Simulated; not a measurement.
# RuSr2H6, PBE: a self-consistent calculation at fixed positions

Program: an electronic-structure code (development build), plane waves with its own PAW datasets. The cell is strained, with displaced atoms. It was generated, and needn't be a real material.

## Input

Lengths are in Å, energies in eV and positions fractional. Keys for the starting density, mixing and convergence are left out.

```yaml
crystal:
  lattice:
    - [-0.047057, 3.83364, 3.827776]
    - [3.749362, 0.019476, 3.761243]
    - [3.730783, 3.748527, 0.038056]
  atoms:
    - { symbol: Ru, position: [0.006892, 0.028602, 0.010633] }
    - { symbol: Sr, position: [0.214462, 0.269675, 0.247418] }
    - { symbol: Sr, position: [0.74992, 0.775773, 0.754441] }
    - { symbol: H, position: [0.778992, 0.226015, 0.221612] }
    - { symbol: H, position: [0.179602, 0.799893, 0.210589] }
    - { symbol: H, position: [0.231933, 0.747341, 0.80881] }
    - { symbol: H, position: [0.767135, 0.195542, 0.822882] }
    - { symbol: H, position: [0.278911, 0.184074, 0.753653] }
    - { symbol: H, position: [0.787011, 0.738791, 0.256003] }
kpoints:
  mp_grid: { grid: [4, 4, 4], shift: [0.0, 0.0, 0.0] }
magnetization:
  spin_polarized: false
scf:
  occupations: { method: fermi_dirac }
  lower_state_search: "off"
hamiltonian:
  pseudopotentials: { kind: paw }
  xc: pbe
basis:
  ecutwfc: 420
```

## Result

- Free energy: -13065.9201 eV per cell, -1451.7689 eV per atom (its zero depends on the PAW datasets)
- Energy extrapolated to zero smearing: -13065.9201 eV per cell
- Valence electrons: 42
- k-points at the start of the run: 36
- Spin: not polarised

Electrons near each atom are the smooth valence density's integral over a sphere (radii in Å: Ru 1.40, Sr 1.40, H 0.66). The spheres may overlap, only waves up to 11 Å⁻¹ are summed, and the values aren't ionic charges.

| Atom | Electrons |
|---|---|
| Ru 1 | 15.97 |
| Sr 2 | 8.08 |
| Sr 3 | 8.06 |
| H 4 | 0.78 |
| H 5 | 0.87 |
| H 6 | 0.66 |
| H 7 | 0.72 |
| H 8 | 0.71 |
| H 9 | 0.64 |

Long-wave Fourier components of the smooth valence density, as its integral over the cell times exp(-iG·r), in electrons:

| h k l | d, Å | Re | Im |
|---|---|---|---|
| 1 0 0 | 4.434 | 14.9 | -0.34 |
| 1 1 1 | 4.360 | 11.2 | -3.50 |
| 0 1 0 | 4.331 | 13.5 | -2.22 |
| 0 0 1 | 4.303 | 13.8 | -0.92 |
| 1 0 1 | 3.780 | 1.81 | -3.24 |
| 1 1 0 | 3.774 | 1.31 | -1.98 |
| 0 1 1 | 3.763 | 1.31 | -0.97 |
| 2 1 1 | 2.708 | 15.0 | -2.42 |
| 1 -1 0 | 2.690 | 15.1 | 2.64 |
| 1 0 -1 | 2.675 | 15.3 | 1.65 |
| 1 2 1 | 2.655 | 14.1 | -5.51 |
| 1 1 2 | 2.644 | 14.6 | -3.17 |
| 0 1 -1 | 2.635 | 15.1 | -2.23 |
| 2 0 1 | 2.308 | 4.68 | -1.66 |

This state isn't known to be the ground state.
